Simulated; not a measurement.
# IYbBi2O4, r2SCAN: a self-consistent calculation at fixed positions

Program: an electronic-structure code (development build), plane waves with its own PAW datasets. The cell is strained, with displaced atoms. It was generated, and needn't be a real material.

## Input

Lengths are in Å, energies in eV and positions fractional. Keys for the starting density, mixing and convergence are left out.

```yaml
crystal:
  lattice:
    - [3.78309, 0.041062, -0.084315]
    - [0.041062, 3.86359, -0.03548]
    - [-0.207752, -0.087422, 9.353474]
  atoms:
    - { symbol: I, position: [0.101576, 0.022799, 0.48612] }
    - { symbol: Yb, position: [0.037549, 0.977898, 0.993659] }
    - { symbol: Bi, position: [0.520009, 0.506824, 0.724422] }
    - { symbol: Bi, position: [0.47238, 0.403417, 0.238859] }
    - { symbol: O, position: [0.52255, 0.03021, 0.852357] }
    - { symbol: O, position: [0.002767, 0.526765, 0.836312] }
    - { symbol: O, position: [0.493306, 0.974205, 0.145881] }
    - { symbol: O, position: [0.004679, 0.484669, 0.154736] }
kpoints:
  mp_grid: { grid: [5, 5, 2], shift: [0.0, 0.5, 0.0] }
magnetization:
  spin_polarized: false
scf:
  occupations: { method: fermi_dirac }
  lower_state_search: standard
hamiltonian:
  pseudopotentials: { kind: paw }
  xc: r2scan
basis:
  ecutwfc: 500
```

## Result

- Free energy: -48432.6862 eV per cell, -6054.0858 eV per atom (its zero depends on the PAW datasets)
- Energy extrapolated to zero smearing: -48432.5596 eV per cell
- Valence electrons: 95
- k-points at the start of the run: 26
- Spin: not polarised

Electrons near each atom are the smooth valence density's integral over a sphere (radii in Å: I 1.40, Yb 1.40, Bi 1.40, O 0.95). The spheres may overlap, only waves up to 11 Å⁻¹ are summed, and the values aren't ionic charges.

| Atom | Electrons |
|---|---|
| I 1 | 15.19 |
| Yb 2 | 22.08 |
| Bi 3 | 12.81 |
| Bi 4 | 13.40 |
| O 5 | 5.73 |
| O 6 | 5.77 |
| O 7 | 5.90 |
| O 8 | 5.85 |

Long-wave Fourier components of the smooth valence density, as its integral over the cell times exp(-iG·r), in electrons:

| h k l | d, Å | Re | Im |
|---|---|---|---|
| 0 0 1 | 9.345 | 19.0 | -0.42 |
| 0 0 2 | 4.673 | 4.31 | -1.29 |
| 0 1 0 | 3.862 | 12.7 | -4.05 |
| 1 0 0 | 3.780 | 8.67 | -11.6 |
| 0 1 -1 | 3.592 | 13.6 | 5.66 |
| 1 0 -1 | 3.559 | 12.4 | 2.45 |
| 0 1 1 | 3.547 | 2.53 | 1.94 |
| 1 0 1 | 3.451 | 4.70 | 2.61 |
| 0 0 3 | 3.115 | -9.14 | -0.80 |
| 1 0 -2 | 3.004 | 37.1 | -15.5 |
| 0 1 -2 | 3.003 | 41.3 | -1.85 |
| 0 1 2 | 2.951 | 40.8 | 11.1 |
| 1 0 2 | 2.877 | 36.8 | -3.30 |
| 1 1 0 | 2.730 | 17.3 | -3.26 |

This state isn't known to be the ground state.
